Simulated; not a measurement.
# MgSnCu2Se4, r2SCAN: a self-consistent calculation at fixed positions

Program: an electronic-structure code (development build), plane waves with its own PAW datasets. The cell is a known structure type with other elements put in, at an estimated volume. It was generated, and needn't be a real material.

## Input

Lengths are in Å, energies in eV and positions fractional. Keys for the starting density, mixing and convergence are left out.

```yaml
crystal:
  lattice:
    - [0.0, 5.72488685, 0.0]
    - [5.72488685, 0.0, 0.0]
    - [2.86244343, 2.86244343, -5.62265691]
  atoms:
    - { symbol: Mg, position: [0.0, 0.0, 0.0] }
    - { symbol: Sn, position: [0.5, 0.5, 0.0] }
    - { symbol: Cu, position: [0.25, 0.75, 0.5], spin: 1.0 }
    - { symbol: Cu, position: [0.75, 0.25, 0.5], spin: 1.0 }
    - { symbol: Se, position: [0.377, 0.377, 0.736] }
    - { symbol: Se, position: [0.623, 0.113, 0.264] }
    - { symbol: Se, position: [0.887, 0.887, 0.736] }
    - { symbol: Se, position: [0.113, 0.623, 0.264] }
kpoints:
  mp_grid: { grid: [4, 4, 3], shift: [0.5, 0.5, 0.0] }
magnetization:
  spin_polarized: true
scf:
  occupations: { method: cold, width: 0.0628 }
hamiltonian:
  pseudopotentials: { kind: paw }
  xc: r2scan
basis:
  ecutwfc: 500
```

## Result

- Free energy: -43144.7871 eV per cell, -5393.0984 eV per atom (its zero depends on the PAW datasets)
- Energy extrapolated to zero smearing: -43144.7871 eV per cell
- Valence electrons: 126
- k-points at the start of the run: 16
- Spin: collinear, with every site's spin moment under 0.01 μB

Electrons near each atom are the smooth valence density's integral over a sphere (radii in Å: Mg 1.40, Sn 1.40, Cu 1.40, Se 1.40). The spheres may overlap, only waves up to 11 Å⁻¹ are summed, and the values aren't ionic charges.

| Atom | Electrons |
|---|---|
| Mg 1 | 9.17 |
| Sn 2 | 12.27 |
| Cu 3 | 18.59 |
| Cu 4 | 18.59 |
| Se 5 | 15.21 |
| Se 6 | 15.21 |
| Se 7 | 15.21 |
| Se 8 | 15.21 |

Long-wave Fourier components of the smooth valence density, as its integral over the cell times exp(-iG·r), in electrons:

| h k l | d, Å | Re | Im |
|---|---|---|---|
| 0 0 1 | 5.623 | -19.6 | 0.00 |
| 0 1 0 | 5.102 | -1.43 | 0.00 |
| 0 1 1 | 5.102 | -1.43 | 0.00 |
| 1 0 0 | 5.102 | -1.43 | 0.00 |
| 1 0 1 | 5.102 | -1.43 | 0.00 |
| 1 1 1 | 4.048 | -14.7 | 0.00 |
| 1 -1 0 | 4.048 | -14.7 | 0.00 |
| 1 1 0 | 3.285 | 46.4 | 46.0 |
| 1 -1 1 | 3.285 | 46.4 | 46.0 |
| 1 -1 -1 | 3.285 | 46.4 | -46.0 |
| 1 1 2 | 3.285 | 46.4 | -46.0 |
| 0 1 2 | 3.136 | -2.21 | 0.00 |
| 0 1 -1 | 3.136 | -2.21 | 0.00 |
| 1 0 2 | 3.136 | -2.21 | 0.00 |

This state isn't known to be the ground state.
